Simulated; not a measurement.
# F6CrCd, LDA +U: a self-consistent calculation at fixed positions

Program: an electronic-structure code (development build), plane waves with its own PAW datasets. The cell is a known structure type with other elements put in, then strained and with its atoms displaced. It was generated, and needn't be a real material.

## Input

Lengths are in Å, energies in eV and positions fractional. Keys for the starting density, mixing and convergence are left out.

```yaml
crystal:
  lattice:
    - [5.015232, -0.020323, -0.001315]
    - [-2.525217, 4.331168, -0.000185]
    - [0.010515, -2.881569, 4.624929]
  atoms:
    - { symbol: F, position: [0.237077, 0.856923, 0.774852] }
    - { symbol: F, position: [0.92215, 0.169019, 0.774986] }
    - { symbol: F, position: [0.621676, 0.547879, 0.786197] }
    - { symbol: F, position: [0.758854, 0.136883, 0.223316] }
    - { symbol: F, position: [0.056252, 0.829011, 0.209844] }
    - { symbol: F, position: [0.365151, 0.437602, 0.209992] }
    - { symbol: Cr, position: [0.0017, 0.990921, 0.99736] }
    - { symbol: Cd, position: [0.502128, 0.003161, 0.501381] }
kpoints:
  mp_grid: { grid: [4, 5, 4], shift: [0.0, 0.0, 0.0] }
magnetization:
  spin_polarized: false
scf:
  occupations: { method: tetrahedron }
  lower_state_search: "off"
hamiltonian:
  pseudopotentials: { kind: paw }
  xc: lda
  hubbard:
    projectors: all-electron-ortho-atomic
    sites: [{ species: Cr, l: d, u_eff: 4.1 }]
basis:
  ecutwfc: 420
```

## Result

- Free energy: -16199.9477 eV per cell, -2024.9935 eV per atom (its zero depends on the PAW datasets)
- Valence electrons: 76
- k-points at the start of the run: 42
- Spin: not polarised

Electrons near each atom are the smooth valence density's integral over a sphere (radii in Å: F 0.96, Cr 1.40, Cd 1.40). The spheres may overlap, only waves up to 11 Å⁻¹ are summed, and the values aren't ionic charges.

| Atom | Electrons |
|---|---|
| F 1 | 6.71 |
| F 2 | 6.68 |
| F 3 | 6.70 |
| F 4 | 6.70 |
| F 5 | 6.70 |
| F 6 | 6.70 |
| Cr 7 | 15.14 |
| Cd 8 | 18.80 |

Eigenvalues of the Hubbard occupation matrices (for one spin):

- Cr 7 3d: 0.21 0.22 0.30 0.33 0.98

Long-wave Fourier components of the smooth valence density, as its integral over the cell times exp(-iG·r), in electrons:

| h k l | d, Å | Re | Im |
|---|---|---|---|
| 0 0 1 | 4.624 | 2.39 | 0.52 |
| 1 -1 0 | 4.154 | -2.07 | -0.71 |
| 1 0 0 | 4.126 | -1.44 | 0.56 |
| 0 1 -1 | 4.126 | -2.43 | 1.19 |
| 1 -1 1 | 3.687 | 28.0 | -1.73 |
| 1 0 -1 | 3.670 | 26.7 | -0.12 |
| 0 1 0 | 3.667 | 27.3 | -0.08 |
| 1 -1 -1 | 2.713 | 20.7 | -0.25 |
| 0 1 -2 | 2.705 | 19.3 | 1.11 |
| 1 0 1 | 2.704 | 20.1 | -0.76 |
| 2 -1 0 | 2.508 | 6.49 | -1.27 |
| 1 -2 1 | 2.507 | 6.94 | -1.22 |
| 1 1 -1 | 2.489 | 3.78 | -0.85 |
| 1 -1 2 | 2.340 | -5.07 | -0.91 |

This state isn't known to be the ground state.
